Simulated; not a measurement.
# Bi2Ag2Ba, r2SCAN: a self-consistent calculation at fixed positions

Program: an electronic-structure code (development build), plane waves with its own PAW datasets. The cell is a known structure type with other elements put in, then strained and with its atoms displaced. It was generated, and needn't be a real material.

## Input

Lengths are in Å, energies in eV and positions fractional. Keys for the starting density, mixing and convergence are left out.

```yaml
crystal:
  lattice:
    - [-0.001586, 4.868089, 0.021426]
    - [4.991295, -0.001586, -0.044238]
    - [2.546482, 2.408246, -5.797697]
  atoms:
    - { symbol: Bi, position: [0.421013, 0.44349, 0.205531] }
    - { symbol: Bi, position: [0.659855, 0.649057, 0.6972] }
    - { symbol: Ag, position: [0.722624, 0.207429, 0.545825] }
    - { symbol: Ag, position: [0.253117, 0.780825, 0.488108] }
    - { symbol: Ba, position: [0.996439, 0.998, 0.024892] }
kpoints:
  mp_grid: { grid: [4, 4, 3], shift: [0.0, 0.0, 0.0] }
magnetization:
  spin_polarized: false
scf:
  occupations: { method: fermi_dirac }
  lower_state_search: "off"
hamiltonian:
  pseudopotentials: { kind: paw }
  xc: r2scan
basis:
  ecutwfc: 500
```

## Result

- Free energy: -45995.9702 eV per cell, -9199.1940 eV per atom (its zero depends on the PAW datasets)
- Energy extrapolated to zero smearing: -45995.9481 eV per cell
- Valence electrons: 78
- k-points at the start of the run: 26
- Spin: not polarised

Electrons near each atom are the smooth valence density's integral over a sphere (radii in Å: Bi 1.40, Ag 1.40, Ba 1.40). The spheres may overlap, only waves up to 11 Å⁻¹ are summed, and the values aren't ionic charges.

| Atom | Electrons |
|---|---|
| Bi 1 | 12.96 |
| Bi 2 | 13.10 |
| Ag 3 | 18.16 |
| Ag 4 | 18.13 |
| Ba 5 | 7.35 |

Long-wave Fourier components of the smooth valence density, as its integral over the cell times exp(-iG·r), in electrons:

| h k l | d, Å | Re | Im |
|---|---|---|---|
| 0 0 1 | 5.785 | -26.6 | 2.17 |
| 0 1 1 | 4.612 | -8.64 | -0.92 |
| 0 1 0 | 4.553 | -3.93 | 5.42 |
| 1 0 0 | 4.501 | -12.8 | 3.93 |
| 1 0 1 | 4.473 | -11.5 | -1.42 |
| 1 -1 0 | 3.486 | -5.13 | -0.37 |
| 1 1 1 | 3.484 | -5.91 | -4.96 |
| 0 1 2 | 3.078 | 12.9 | 3.85 |
| 1 0 -1 | 3.036 | 19.8 | -4.06 |
| 0 1 -1 | 3.026 | 1.49 | -6.48 |
| 1 -1 -1 | 3.011 | 26.4 | 4.80 |
| 1 0 2 | 3.010 | 21.3 | 2.38 |
| 1 1 2 | 2.993 | 24.8 | -3.67 |
| 1 1 0 | 2.976 | 29.3 | 1.39 |

This state isn't known to be the ground state.
